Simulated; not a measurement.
# PbGePt4Li2, a composed functional: a self-consistent calculation at fixed positions

Program: an electronic-structure code (development build), plane waves with its own PAW datasets. The cell is a known structure type with other elements put in, then strained and with its atoms displaced. It was generated, and needn't be a real material.

## Input

Lengths are in Å, energies in eV and positions fractional. Keys for the starting density, mixing and convergence are left out.

```yaml
crystal:
  lattice:
    - [-3.068528, 3.179241, 3.572388]
    - [3.185375, -3.191242, 3.680682]
    - [3.09344, 3.216154, -3.582474]
  atoms:
    - { symbol: Pb, position: [0.990601, 0.985954, 0.994498] }
    - { symbol: Ge, position: [0.50309, 0.503292, 8.3e-05] }
    - { symbol: Pt, position: [0.466262, 0.464656, 0.610063] }
    - { symbol: Pt, position: [0.527296, 0.134421, 0.99409] }
    - { symbol: Pt, position: [0.856669, 0.864551, 0.39158] }
    - { symbol: Pt, position: [0.139248, 0.526184, 0.990826] }
    - { symbol: Li, position: [0.755164, 0.259947, 0.504168] }
    - { symbol: Li, position: [0.245563, 0.753697, 0.501964] }
kpoints:
  mp_grid: { grid: [4, 4, 4], shift: [0.0, 0.0, 0.5] }
magnetization:
  spin_polarized: false
scf:
  occupations: { method: fermi_dirac }
  lower_state_search: "off"
hamiltonian:
  pseudopotentials: { kind: paw }
  xc: { exchange: rpw86, correlation: lyp }
basis:
  ecutwfc: 420
```

## Result

- Free energy: -67060.2155 eV per cell, -8382.5269 eV per atom (its zero depends on the PAW datasets)
- Energy extrapolated to zero smearing: -67060.1794 eV per cell
- Valence electrons: 106
- k-points at the start of the run: 32
- Spin: not polarised

Electrons near each atom are the smooth valence density's integral over a sphere (radii in Å: Pb 1.40, Ge 1.40, Pt 1.40, Li 1.40). The spheres may overlap, only waves up to 11 Å⁻¹ are summed, and the values aren't ionic charges.

| Atom | Electrons |
|---|---|
| Pb 1 | 12.03 |
| Ge 2 | 15.12 |
| Pt 3 | 17.26 |
| Pt 4 | 17.15 |
| Pt 5 | 17.19 |
| Pt 6 | 17.25 |
| Li 7 | 3.48 |
| Li 8 | 3.39 |

Long-wave Fourier components of the smooth valence density, as its integral over the cell times exp(-iG·r), in electrons:

| h k l | d, Å | Re | Im |
|---|---|---|---|
| 0 1 0 | 4.822 | -10.8 | 0.42 |
| 0 1 -1 | 4.804 | -11.7 | 1.85 |
| 1 0 0 | 4.788 | -11.4 | 0.51 |
| 1 0 -1 | 4.672 | -12.1 | 0.07 |
| 0 0 1 | 4.497 | 23.6 | 1.91 |
| 1 -1 0 | 4.462 | 23.6 | 0.49 |
| 1 1 -1 | 3.625 | -8.19 | 0.42 |
| 1 -1 1 | 3.198 | -13.4 | -0.60 |
| 1 -1 -1 | 3.138 | -13.6 | 0.46 |
| 1 1 0 | 2.851 | 16.9 | 32.9 |
| 0 2 -1 | 2.849 | 18.3 | -32.1 |
| 1 1 -2 | 2.795 | 18.0 | 32.2 |
| 2 0 -1 | 2.780 | 17.9 | -31.5 |
| 1 0 1 | 2.670 | 3.13 | -19.3 |

This state isn't known to be the ground state.
